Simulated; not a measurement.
# Y6Ga2C6, a composed functional: a self-consistent calculation at fixed positions

Program: an electronic-structure code (development build), plane waves with its own PAW datasets. The cell is a known structure type with other elements put in, at an estimated volume. It was generated, and needn't be a real material.

## Input

Lengths are in Å, energies in eV and positions fractional. Keys for the starting density, mixing and convergence are left out.

```yaml
crystal:
  lattice:
    - [7.037411, 0.0, 0.0]
    - [0.0, 3.570693, 0.0]
    - [0.0, 0.0, 9.975241]
  atoms:
    - { symbol: "Y", position: [0.49213, 0.5, 0.19895] }
    - { symbol: "Y", position: [0.00787, 0.5, 0.19895] }
    - { symbol: "Y", position: [0.99213, 0.5, 0.80105] }
    - { symbol: "Y", position: [0.50787, 0.5, 0.80105] }
    - { symbol: "Y", position: [0.25, 0.0, 0.45824] }
    - { symbol: "Y", position: [0.75, 0.0, 0.54176] }
    - { symbol: Ga, position: [0.25, 0.0, 0.0068] }
    - { symbol: Ga, position: [0.75, 0.0, 0.9932] }
    - { symbol: C, position: [0.4911, 0.5, 0.5655] }
    - { symbol: C, position: [0.0089, 0.5, 0.5655] }
    - { symbol: C, position: [0.9911, 0.5, 0.4345] }
    - { symbol: C, position: [0.5089, 0.5, 0.4345] }
    - { symbol: C, position: [0.25, 0.0, 0.2093] }
    - { symbol: C, position: [0.75, 0.0, 0.7907] }
kpoints:
  mp_grid: { grid: [3, 5, 2], shift: [0.0, 0.5, 0.5] }
magnetization:
  spin_polarized: false
scf:
  occupations: { method: gaussian, width: 0.2508 }
  lower_state_search: "off"
hamiltonian:
  pseudopotentials: { kind: paw }
  xc: { exchange: { slater: 0.48, rpbe: 0.52 }, correlation: pbe }
basis:
  ecutwfc: 420
```

## Result

- Free energy: -31633.9390 eV per cell, -2259.5671 eV per atom (its zero depends on the PAW datasets)
- Energy extrapolated to zero smearing: -31633.8559 eV per cell
- Valence electrons: 116
- k-points at the start of the run: 6
- Spin: not polarised

Electrons near each atom are the smooth valence density's integral over a sphere (radii in Å: Y 1.40, Ga 1.40, C 1.06). The spheres may overlap, only waves up to 11 Å⁻¹ are summed, and the values aren't ionic charges.

| Atom | Electrons |
|---|---|
| Y 1 | 9.00 |
| Y 2 | 9.00 |
| Y 3 | 9.00 |
| Y 4 | 9.00 |
| Y 5 | 8.95 |
| Y 6 | 8.95 |
| Ga 7 | 12.14 |
| Ga 8 | 12.14 |
| C 9 | 4.22 |
| C 10 | 4.22 |
| C 11 | 4.22 |
| C 12 | 4.22 |
| C 13 | 3.71 |
| C 14 | 3.71 |

Long-wave Fourier components of the smooth valence density, as its integral over the cell times exp(-iG·r), in electrons:

| h k l | d, Å | Re | Im |
|---|---|---|---|
| 0 0 1 | 9.975 | 6.11 | 0.00 |
| 1 0 1 | 5.750 | -13.8 | 0.00 |
| 1 0 -1 | 5.750 | 13.8 | 0.00 |
| 0 0 2 | 4.988 | 13.3 | 0.00 |
| 1 0 2 | 4.069 | 0.93 | 0.00 |
| 1 0 -2 | 4.069 | -0.93 | 0.00 |
| 0 1 0 | 3.571 | 1.82 | 0.00 |
| 2 0 0 | 3.519 | -2.16 | 0.00 |
| 0 1 1 | 3.362 | 11.4 | 0.00 |
| 0 1 -1 | 3.362 | 11.4 | 0.00 |
| 0 0 3 | 3.325 | -15.1 | 0.00 |
| 2 0 1 | 3.318 | -11.3 | 0.00 |
| 2 0 -1 | 3.318 | -11.3 | 0.00 |
| 1 1 1 | 3.034 | -7.35 | 0.00 |

This state isn't known to be the ground state.
